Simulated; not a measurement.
# PrPt5, r2SCAN +U: a self-consistent calculation at fixed positions

Program: an electronic-structure code (development build), plane waves with its own PAW datasets. The cell matches entry 1537893 of the Crystallography Open Database, at 0.994 times its volume per atom.

## Input

Lengths are in Å, energies in eV and positions fractional. Keys for the starting density, mixing and convergence are left out.

```yaml
crystal:
  lattice:
    - [5.33767206, 0.0, 0.0]
    - [-2.66883603, 4.62255574, 0.0]
    - [0.0, 0.0, 4.37653178]
  symmetry: { detect: false, time_reversal: true }
  atoms:
    - { symbol: Pr, position: [0.0, 0.0, 0.0] }
    - { symbol: Pt, position: [0.5, 0.0, 0.5] }
    - { symbol: Pt, position: [0.5, 0.5, 0.5] }
    - { symbol: Pt, position: [0.0, 0.5, 0.5] }
    - { symbol: Pt, position: [0.3333, 0.6667, 0.0] }
    - { symbol: Pt, position: [0.6666, 0.3333, 0.0] }
kpoints:
  mp_grid: { grid: [4, 4, 4], shift: [0.0, 0.0, 0.5] }
magnetization:
  spin_polarized: false
scf:
  occupations: { method: fermi_dirac }
hamiltonian:
  pseudopotentials: { kind: paw }
  xc: r2scan
  hubbard:
    projectors: all-electron-ortho-atomic
    sites: [{ species: Pr, l: f, u_eff: 4.44 }]
basis:
  ecutwfc: 500
```

## Result

- Free energy: -69634.9729 eV per cell, -11605.8288 eV per atom (its zero depends on the PAW datasets)
- Energy extrapolated to zero smearing: -69634.9237 eV per cell
- Valence electrons: 103
- k-points at the start of the run: 32
- Spin: not polarised

Electrons near each atom are the smooth valence density's integral over a sphere (radii in Å: Pr 1.40, Pt 1.40). The spheres may overlap, only waves up to 11 Å⁻¹ are summed, and the values aren't ionic charges.

| Atom | Electrons |
|---|---|
| Pr 1 | 10.30 |
| Pt 2 | 17.23 |
| Pt 3 | 17.22 |
| Pt 4 | 17.22 |
| Pt 5 | 17.20 |
| Pt 6 | 17.20 |

Eigenvalues of the Hubbard occupation matrices (for one spin):

- Pr 1 4f: 0.01 0.01 0.01 0.01 0.02 0.03 0.99

Long-wave Fourier components of the smooth valence density, as its integral over the cell times exp(-iG·r), in electrons:

| h k l | d, Å | Re | Im |
|---|---|---|---|
| 1 0 0 | 4.623 | -20.1 | 0.00 |
| 1 -1 0 | 4.623 | -20.1 | 0.00 |
| 0 1 0 | 4.623 | -20.1 | 0.00 |
| 0 0 1 | 4.377 | -5.64 | 0.00 |
| 1 0 1 | 3.178 | 5.94 | 0.00 |
| 1 0 -1 | 3.178 | 5.94 | 0.00 |
| 1 -1 1 | 3.178 | 5.94 | 0.00 |
| 1 -1 -1 | 3.178 | 5.94 | 0.00 |
| 0 1 1 | 3.178 | 5.95 | 0.00 |
| 0 1 -1 | 3.178 | 5.95 | 0.00 |
| 2 -1 0 | 2.669 | 14.0 | 0.01 |
| 1 1 0 | 2.669 | 14.0 | 0.01 |
| 1 -2 0 | 2.669 | 14.0 | 0.01 |
| 2 0 0 | 2.311 | 19.4 | -0.01 |

This state isn't known to be the ground state.
